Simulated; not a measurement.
# Br6NaMnCs2, r2SCAN +U: a self-consistent calculation at fixed positions

Program: an electronic-structure code (development build), plane waves with its own PAW datasets. The cell is a known structure type with other elements put in, at an estimated volume. It was generated, and needn't be a real material.

## Input

Lengths are in Å, energies in eV and positions fractional. Keys for the starting density, mixing and convergence are left out.

```yaml
crystal:
  lattice:
    - [0.0, 5.195168, 5.195168]
    - [5.195168, 0.0, 5.195168]
    - [5.195168, 5.195168, 0.0]
  atoms:
    - { symbol: Br, position: [0.785, 0.215, 0.215] }
    - { symbol: Br, position: [0.215, 0.785, 0.215] }
    - { symbol: Br, position: [0.215, 0.785, 0.785] }
    - { symbol: Br, position: [0.785, 0.215, 0.785] }
    - { symbol: Br, position: [0.215, 0.215, 0.785] }
    - { symbol: Br, position: [0.785, 0.785, 0.215] }
    - { symbol: Na, position: [0.5, 0.5, 0.5] }
    - { symbol: Mn, position: [0.0, 0.0, 0.0] }
    - { symbol: Cs, position: [0.25, 0.25, 0.25] }
    - { symbol: Cs, position: [0.75, 0.75, 0.75] }
kpoints:
  mp_grid: { grid: [3, 3, 3], shift: [0.0, 0.0, 0.0] }
magnetization:
  spin_polarized: false
scf:
  occupations: { method: fermi_dirac }
  lower_state_search: "off"
hamiltonian:
  pseudopotentials: { kind: paw }
  xc: r2scan
  hubbard:
    projectors: all-electron-ortho-atomic
    sites: [{ species: Mn, l: d, u_eff: 2.85 }]
basis:
  ecutwfc: 500
```

## Result

- Free energy: -33529.7327 eV per cell, -3352.9733 eV per atom (its zero depends on the PAW datasets)
- Energy extrapolated to zero smearing: -33529.5613 eV per cell
- Valence electrons: 84
- k-points at the start of the run: 4
- Spin: not polarised

Electrons near each atom are the smooth valence density's integral over a sphere (radii in Å: Br 1.40, Na 1.40, Mn 1.40, Cs 1.40). The spheres may overlap, only waves up to 11 Å⁻¹ are summed, and the values aren't ionic charges.

| Atom | Electrons |
|---|---|
| Br 1 | 6.30 |
| Br 2 | 6.30 |
| Br 3 | 6.30 |
| Br 4 | 6.30 |
| Br 5 | 6.30 |
| Br 6 | 6.30 |
| Na 7 | 8.20 |
| Mn 8 | 15.65 |
| Cs 9 | 6.69 |
| Cs 10 | 6.69 |

Eigenvalues of the Hubbard occupation matrices (for one spin):

- Mn 8 3d: 0.35 0.35 0.74 0.74 0.74

Long-wave Fourier components of the smooth valence density, as its integral over the cell times exp(-iG·r), in electrons:

| h k l | d, Å | Re | Im |
|---|---|---|---|
| 0 0 1 | 5.999 | 12.8 | 0.00 |
| 0 1 0 | 5.999 | 12.8 | 0.00 |
| 1 0 0 | 5.999 | 12.8 | 0.00 |
| 1 1 1 | 5.999 | 12.8 | 0.00 |
| 0 1 1 | 5.195 | 20.3 | 0.00 |
| 1 0 1 | 5.195 | 20.3 | 0.00 |
| 1 1 0 | 5.195 | 20.3 | 0.00 |
| 1 2 1 | 3.674 | 20.5 | 0.00 |
| 1 -1 0 | 3.674 | 20.5 | 0.00 |
| 2 1 1 | 3.674 | 20.5 | 0.00 |
| 0 1 -1 | 3.674 | 20.5 | 0.00 |
| 1 0 -1 | 3.674 | 20.5 | 0.00 |
| 1 1 2 | 3.674 | 20.5 | 0.00 |
| 0 1 2 | 3.133 | 2.81 | 0.00 |

A later search on this cell and these settings reached a state 71 meV per atom lower, so the state above isn't the ground state.
